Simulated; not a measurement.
# Ba3As4Li4, r2SCAN: a self-consistent calculation at fixed positions

Program: an electronic-structure code (development build), plane waves with its own PAW datasets. The cell is strained, with displaced atoms. It was generated, and needn't be a real material.

## Input

Lengths are in Å, energies in eV and positions fractional. Keys for the starting density, mixing and convergence are left out.

```yaml
crystal:
  lattice:
    - [0.101797, 6.90107, 0.032868]
    - [4.665642, 0.066745, -0.000755]
    - [2.384975, 3.44807, -7.839556]
  atoms:
    - { symbol: Ba, position: [0.016276, 0.999724, 0.9999] }
    - { symbol: Ba, position: [0.635861, 0.136837, 0.747323] }
    - { symbol: Ba, position: [0.374653, 0.865954, 0.27366] }
    - { symbol: As, position: [0.656657, 0.490384, 0.99655] }
    - { symbol: As, position: [0.303619, 0.475594, 0.01692] }
    - { symbol: As, position: [0.207699, 0.20459, 0.579405] }
    - { symbol: As, position: [0.816645, 0.82456, 0.418742] }
    - { symbol: Li, position: [0.626709, 0.314378, 0.344094] }
    - { symbol: Li, position: [0.992153, 0.31397, 0.363277] }
    - { symbol: Li, position: [0.368434, 0.686486, 0.638575] }
    - { symbol: Li, position: [0.971498, 0.655545, 0.656812] }
kpoints:
  mp_grid: { grid: [3, 4, 3], shift: [0.0, 0.0, 0.5] }
magnetization:
  spin_polarized: false
scf:
  occupations: { method: fermi_dirac }
  lower_state_search: "off"
hamiltonian:
  pseudopotentials: { kind: paw }
  xc: r2scan
basis:
  ecutwfc: 500
```

## Result

- Free energy: -38183.8340 eV per cell, -3471.2576 eV per atom (its zero depends on the PAW datasets)
- Energy extrapolated to zero smearing: -38183.8312 eV per cell
- Valence electrons: 102
- k-points at the start of the run: 19
- Spin: not polarised

Electrons near each atom are the smooth valence density's integral over a sphere (radii in Å: Ba 1.40, As 1.40, Li 1.40). The spheres may overlap, only waves up to 11 Å⁻¹ are summed, and the values aren't ionic charges.

| Atom | Electrons |
|---|---|
| Ba 1 | 7.42 |
| Ba 2 | 7.42 |
| Ba 3 | 7.41 |
| As 4 | 14.24 |
| As 5 | 14.25 |
| As 6 | 14.14 |
| As 7 | 14.15 |
| Li 8 | 2.66 |
| Li 9 | 2.79 |
| Li 10 | 2.65 |
| Li 11 | 2.72 |

Long-wave Fourier components of the smooth valence density, as its integral over the cell times exp(-iG·r), in electrons:

| h k l | d, Å | Re | Im |
|---|---|---|---|
| 0 0 1 | 7.855 | 3.69 | -1.22 |
| 1 0 0 | 6.338 | -4.08 | -2.12 |
| 1 0 1 | 6.295 | -10.1 | -1.04 |
| 0 1 1 | 4.472 | -11.7 | -2.67 |
| 0 1 0 | 4.471 | -5.74 | -3.76 |
| 1 0 -1 | 4.190 | -16.6 | -0.72 |
| 1 0 2 | 4.153 | -17.7 | -1.74 |
| 0 0 2 | 3.928 | 28.7 | -0.47 |
| 1 1 1 | 3.917 | 25.9 | -1.43 |
| 1 -1 0 | 3.813 | 26.4 | 0.23 |
| 1 1 0 | 3.512 | -0.98 | 4.04 |
| 1 1 2 | 3.499 | -3.43 | 4.56 |
| 0 1 2 | 3.484 | -29.6 | 1.79 |
| 0 1 -1 | 3.482 | -33.7 | -1.57 |

This state isn't known to be the ground state.
